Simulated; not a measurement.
# In2, PBE: a self-consistent calculation at fixed positions

Program: an electronic-structure code (development build), plane waves with its own PAW datasets. The system is an isolated atom, molecule or cluster in a periodic box.

## Input

Lengths are in Å, energies in eV and positions fractional. Keys for the starting density, mixing and convergence are left out.

```yaml
crystal:
  lattice:
    - [9.487751, 0.0, 0.0]
    - [0.0, 12.411114, 0.0]
    - [0.0, 0.0, 8.803713]
  atoms:
    - { symbol: In, position: [0.962346, 0.20594, 0.910318] }
    - { symbol: In, position: [0.901629, 0.990442, 0.843448] }
kpoints:
  mp_grid: { grid: [1, 1, 1], shift: [0.0, 0.0, 0.0] }
magnetization:
  spin_polarized: false
scf:
  occupations: { method: fermi_dirac }
  lower_state_search: "off"
hamiltonian:
  pseudopotentials: { kind: paw }
  xc: pbe
basis:
  ecutwfc: 420
```

## Result

- Free energy: -11192.2565 eV per cell, -5596.1283 eV per atom (its zero depends on the PAW datasets)
- Energy extrapolated to zero smearing: -11192.0657 eV per cell
- Valence electrons: 26
- k-points at the start of the run: 1
- Spin: not polarised

Electrons near each atom are the smooth valence density's integral over a sphere (radii in Å: In 1.40). The spheres may overlap, only waves up to 11 Å⁻¹ are summed, and the values aren't ionic charges.

| Atom | Electrons |
|---|---|
| In 1 | 11.32 |
| In 2 | 11.32 |

Long-wave Fourier components of the smooth valence density, as its integral over the cell times exp(-iG·r), in electrons:

| h k l | d, Å | Re | Im |
|---|---|---|---|
| 0 1 0 | 12.411 | 15.8 | -11.2 |
| 1 0 0 | 9.488 | 21.7 | 9.86 |
| 0 0 1 | 8.804 | 16.8 | 16.4 |
| 1 1 0 | 7.538 | 14.8 | -2.84 |
| 1 -1 0 | 7.538 | 10.4 | 17.8 |
| 0 1 1 | 7.181 | 14.4 | 2.27 |
| 0 1 -1 | 7.181 | 3.70 | -20.3 |
| 1 0 1 | 6.454 | 7.49 | 19.3 |
| 1 0 -1 | 6.454 | 21.2 | -7.64 |
| 0 2 0 | 6.206 | 1.59 | -4.55 |
| 1 1 1 | 5.726 | 8.57 | 5.66 |
| 1 1 -1 | 5.726 | 9.81 | -14.1 |
| 1 -1 1 | 5.726 | -5.11 | 20.3 |
| 1 -1 -1 | 5.726 | 16.0 | 4.45 |

This state isn't known to be the ground state.
